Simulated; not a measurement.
# La2Ag2, r2SCANh: a self-consistent calculation at fixed positions

Program: an electronic-structure code (development build), plane waves with its own PAW datasets. The cell is strained, with displaced atoms. It was generated, and needn't be a real material.

## Input

Lengths are in Å, energies in eV and positions fractional. Keys for the starting density, mixing and convergence are left out.

```yaml
crystal:
  lattice:
    - [3.846368, -0.088058, -3.715979]
    - [0.077339, 3.77281, 0.165396]
    - [3.981441, 0.242735, 3.851052]
  atoms:
    - { symbol: La, position: [0.999116, 0.521466, 0.483217] }
    - { symbol: La, position: [0.514818, 0.48055, 0.012693] }
    - { symbol: Ag, position: [0.992695, 0.015196, 0.020615] }
    - { symbol: Ag, position: [0.485969, 0.077523, 0.483411] }
kpoints:
  mp_grid: { grid: [2, 3, 2], shift: [0, 0, 0] }
magnetization:
  spin_polarized: false
scf:
  occupations: { method: fermi_dirac }
hamiltonian:
  pseudopotentials: { kind: paw }
  xc: r2scanh
basis:
  ecutwfc: 500
```

## Result

The hybrid ran on the mesh above. Its free energy and density were then corrected to a 4×5×3 mesh, by adding the change that an r2SCAN run showed between the two meshes.

- Free energy: -27737.3202 eV per cell, -6934.3300 eV per atom (its zero depends on the PAW datasets)
- Valence electrons: 60
- k-points at the start of the run: 8
- Spin: not polarised

Electrons near each atom are the smooth valence density's integral over a sphere (radii in Å: La 1.40, Ag 1.40). The spheres may overlap, only waves up to 11 Å⁻¹ are summed, and the values aren't ionic charges.

| Atom | Electrons |
|---|---|
| La 1 | 8.14 |
| La 2 | 8.16 |
| Ag 3 | 18.15 |
| Ag 4 | 18.15 |

Long-wave Fourier components of the smooth valence density, as its integral over the cell times exp(-iG·r), in electrons:

| h k l | d, Å | Re | Im |
|---|---|---|---|
| 0 0 1 | 5.519 | -0.03 | -5.39 |
| 1 0 0 | 5.343 | 0.08 | 0.05 |
| 1 0 1 | 3.910 | 18.1 | 1.96 |
| 1 0 -1 | 3.771 | 18.1 | 2.94 |
| 0 1 0 | 3.760 | 16.6 | -8.17 |
| 0 1 1 | 3.246 | 0.65 | 1.68 |
| 1 -1 0 | 3.127 | 1.95 | -6.75 |
| 1 1 0 | 3.025 | 1.04 | 4.98 |
| 0 1 -1 | 2.985 | 2.12 | 5.82 |
| 1 -1 -1 | 2.786 | 28.8 | 8.25 |
| 1 1 1 | 2.763 | 29.6 | -5.79 |
| 0 0 2 | 2.760 | 29.6 | -0.39 |
| 2 0 0 | 2.671 | 29.1 | 2.52 |
| 1 -1 1 | 2.660 | 26.4 | 7.20 |

This state isn't known to be the ground state.
